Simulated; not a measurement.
# Na, r2SCAN: a self-consistent calculation at fixed positions

Program: an electronic-structure code (development build), plane waves with its own PAW datasets. The system is an isolated atom, molecule or cluster in a periodic box.

## Input

Lengths are in Å, energies in eV and positions fractional. Keys for the starting density, mixing and convergence are left out.

```yaml
crystal:
  lattice:
    - [10.15258, 0.0, 0.0]
    - [0.0, 10.116993, 0.0]
    - [0.0, 0.0, 9.963431]
  atoms:
    - { symbol: Na, position: [0.5, 0.5, 0.5], spin: 1.0 }
kpoints:
  mp_grid: { grid: [1, 1, 1], shift: [0.0, 0.0, 0.0] }
magnetization:
  spin_polarized: true
scf:
  occupations: { method: cold, width: 0.026 }
hamiltonian:
  pseudopotentials: { kind: paw }
  xc: r2scan
basis:
  ecutwfc: 500
```

## Result

- Free energy: -1487.5650 eV per cell, -1487.5650 eV per atom (its zero depends on the PAW datasets)
- Energy extrapolated to zero smearing: -1487.5650 eV per cell
- Valence electrons: 9
- k-points at the start of the run: 1
- Spin: collinear
- Total spin moment of the cell: about 1.0 μB

Electrons near each atom are the smooth valence density's integral over a sphere (radii in Å: Na 1.40). The spheres may overlap, only waves up to 11 Å⁻¹ are summed, and the values aren't ionic charges. The spin moments are the program's own, from other spheres that don't overlap.

| Atom | Electrons | Spin moment, μB |
|---|---|---|
| Na 1 | 8.16 | 0.97 |

Long-wave Fourier components of the smooth valence density, as its integral over the cell times exp(-iG·r), in electrons:

| h k l | d, Å | Re | Im |
|---|---|---|---|
| 1 0 0 | 10.153 | -8.57 | 0.00 |
| 0 1 0 | 10.117 | -8.56 | 0.00 |
| 0 0 1 | 9.963 | -8.55 | 0.00 |
| 1 1 0 | 7.166 | 8.23 | 0.00 |
| 1 -1 0 | 7.166 | 8.23 | 0.00 |
| 1 0 1 | 7.111 | 8.22 | 0.00 |
| 1 0 -1 | 7.111 | 8.22 | 0.00 |
| 0 1 1 | 7.099 | 8.22 | 0.00 |
| 0 1 -1 | 7.099 | 8.22 | 0.00 |
| 1 1 1 | 5.818 | -7.96 | 0.00 |
| 1 1 -1 | 5.818 | -7.96 | 0.00 |
| 1 -1 1 | 5.818 | -7.96 | 0.00 |
| 1 -1 -1 | 5.818 | -7.96 | 0.00 |
| 2 0 0 | 5.076 | 7.75 | 0.00 |

This state isn't known to be the ground state.
